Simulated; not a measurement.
# Cr4P4, r2SCAN +U: a self-consistent calculation at fixed positions

Program: an electronic-structure code (development build), plane waves with its own PAW datasets. The cell is strained, with displaced atoms. It was generated, and needn't be a real material.

## Input

Lengths are in Å, energies in eV and positions fractional. Keys for the starting density, mixing and convergence are left out.

```yaml
crystal:
  lattice:
    - [6.134789, -0.045554, 0.080399]
    - [-0.041152, 5.432425, 0.096332]
    - [0.042365, 0.056191, 3.127599]
  atoms:
    - { symbol: Cr, position: [0.156107, 0.014575, 0.257651] }
    - { symbol: Cr, position: [0.847029, 0.008755, 0.755278] }
    - { symbol: Cr, position: [0.658464, 0.499326, 0.769429] }
    - { symbol: Cr, position: [0.342278, 0.486758, 0.244978] }
    - { symbol: P, position: [0.633851, 0.209254, 0.230624] }
    - { symbol: P, position: [0.365403, 0.803323, 0.755165] }
    - { symbol: P, position: [0.123077, 0.298202, 0.775261] }
    - { symbol: P, position: [0.87794, 0.705661, 0.241306] }
kpoints:
  mp_grid: { grid: [3, 4, 6], shift: [0.5, 0.0, 0.5] }
magnetization:
  spin_polarized: true
scf:
  occupations: { method: methfessel_paxton, width: 0.0118 }
hamiltonian:
  pseudopotentials: { kind: paw }
  xc: r2scan
  hubbard:
    projectors: all-electron-ortho-atomic
    sites: [{ species: Cr, l: d, u_eff: 1.01 }]
basis:
  ecutwfc: 500
```

## Result

- Free energy: -16564.2023 eV per cell, -2070.5253 eV per atom (its zero depends on the PAW datasets)
- Energy extrapolated to zero smearing: -16564.2023 eV per cell
- Valence electrons: 76
- k-points at the start of the run: 36
- Spin: collinear
- Total spin moment of the cell: about -0.2 μB

Electrons near each atom are the smooth valence density's integral over a sphere (radii in Å: Cr 1.40, P 1.39). The spheres may overlap, only waves up to 11 Å⁻¹ are summed, and the values aren't ionic charges. The spin moments are the program's own, from other spheres that don't overlap.

| Atom | Electrons | Spin moment, μB |
|---|---|---|
| Cr 1 | 14.23 | -2.06 |
| Cr 2 | 14.17 | 2.00 |
| Cr 3 | 14.14 | 2.06 |
| Cr 4 | 14.08 | -2.20 |
| P 5 | 5.19 | -0.07 |
| P 6 | 4.93 | 0.08 |
| P 7 | 5.27 | 0.07 |
| P 8 | 5.03 | -0.08 |

Long-wave Fourier components of the smooth valence density, as the integral over the cell of the density times exp(-iG·r), in electrons:

| h k l | d, Å | Re | Im |
|---|---|---|---|
| 1 0 0 | 6.133 | 0.88 | -0.14 |
| 0 1 0 | 5.429 | 0.02 | -2.93 |
| 1 -1 0 | 4.097 | 23.2 | 0.02 |
| 1 1 0 | 4.034 | 21.4 | -0.59 |
| 0 0 1 | 3.125 | 2.13 | -0.08 |
| 2 0 0 | 3.066 | -14.9 | 0.14 |
| 1 0 1 | 2.816 | -26.2 | 1.50 |
| 1 0 -1 | 2.755 | 24.4 | 1.07 |
| 0 1 1 | 2.752 | -2.54 | -0.16 |
| 0 2 0 | 2.715 | 30.0 | -0.77 |
| 2 -1 0 | 2.688 | 5.55 | -0.52 |
| 0 1 -1 | 2.667 | -0.52 | -0.40 |
| 2 1 0 | 2.652 | -4.09 | 1.07 |
| 1 1 1 | 2.526 | 3.95 | 1.63 |

This state isn't known to be the ground state.
